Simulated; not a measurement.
# SmHg2, PBE: a self-consistent calculation at fixed positions

Program: an electronic-structure code (development build), plane waves with its own PAW datasets. The cell is a known structure type with other elements put in, then strained and with its atoms displaced. It was generated, and needn't be a real material.

## Input

Lengths are in Å, energies in eV and positions fractional. Keys for the starting density, mixing and convergence are left out.

```yaml
crystal:
  lattice:
    - [0.008333, 3.265099, 3.291157]
    - [3.305144, -0.002052, 3.301542]
    - [3.326301, 3.296642, -0.02321]
  atoms:
    - { symbol: Sm, position: [0.925213, 0.037912, 0.009068] }
    - { symbol: Hg, position: [0.267299, 0.263036, 0.263383] }
    - { symbol: Hg, position: [0.732149, 0.811081, 0.696524] }
kpoints:
  mp_grid: { grid: [5, 5, 5], shift: [0.5, 0.0, 0.0] }
magnetization:
  spin_polarized: false
scf:
  occupations: { method: fermi_dirac }
  lower_state_search: "off"
hamiltonian:
  pseudopotentials: { kind: paw }
  xc: pbe
basis:
  ecutwfc: 420
```

## Result

- Free energy: -35865.6821 eV per cell, -11955.2274 eV per atom (its zero depends on the PAW datasets)
- Energy extrapolated to zero smearing: -35865.2986 eV per cell
- Valence electrons: 56
- k-points at the start of the run: 63
- Spin: not polarised

Electrons near each atom are the smooth valence density's integral over a sphere (radii in Å: Sm 1.40, Hg 1.40). The spheres may overlap, only waves up to 11 Å⁻¹ are summed, and the values aren't ionic charges.

| Atom | Electrons |
|---|---|
| Sm 1 | 14.09 |
| Hg 2 | 18.85 |
| Hg 3 | 18.82 |

Long-wave Fourier components of the smooth valence density, as its integral over the cell times exp(-iG·r), in electrons:

| h k l | d, Å | Re | Im |
|---|---|---|---|
| 0 0 1 | 3.840 | 4.46 | -1.39 |
| 0 1 0 | 3.808 | 14.6 | -3.51 |
| 1 1 1 | 3.804 | 15.3 | 1.32 |
| 1 0 0 | 3.791 | 6.11 | 4.77 |
| 0 1 1 | 3.311 | -17.6 | 0.06 |
| 1 1 0 | 3.308 | -16.9 | 8.40 |
| 1 0 1 | 3.282 | -16.5 | 0.58 |
| 1 0 -1 | 2.345 | 24.7 | 0.88 |
| 0 1 -1 | 2.342 | 23.3 | -7.52 |
| 1 1 2 | 2.341 | 24.4 | 1.14 |
| 1 2 1 | 2.336 | 24.7 | -6.80 |
| 1 -1 0 | 2.321 | 22.8 | 8.49 |
| 2 1 1 | 2.318 | 23.4 | 1.99 |
| 0 1 2 | 2.004 | 8.84 | -1.68 |

This state isn't known to be the ground state.
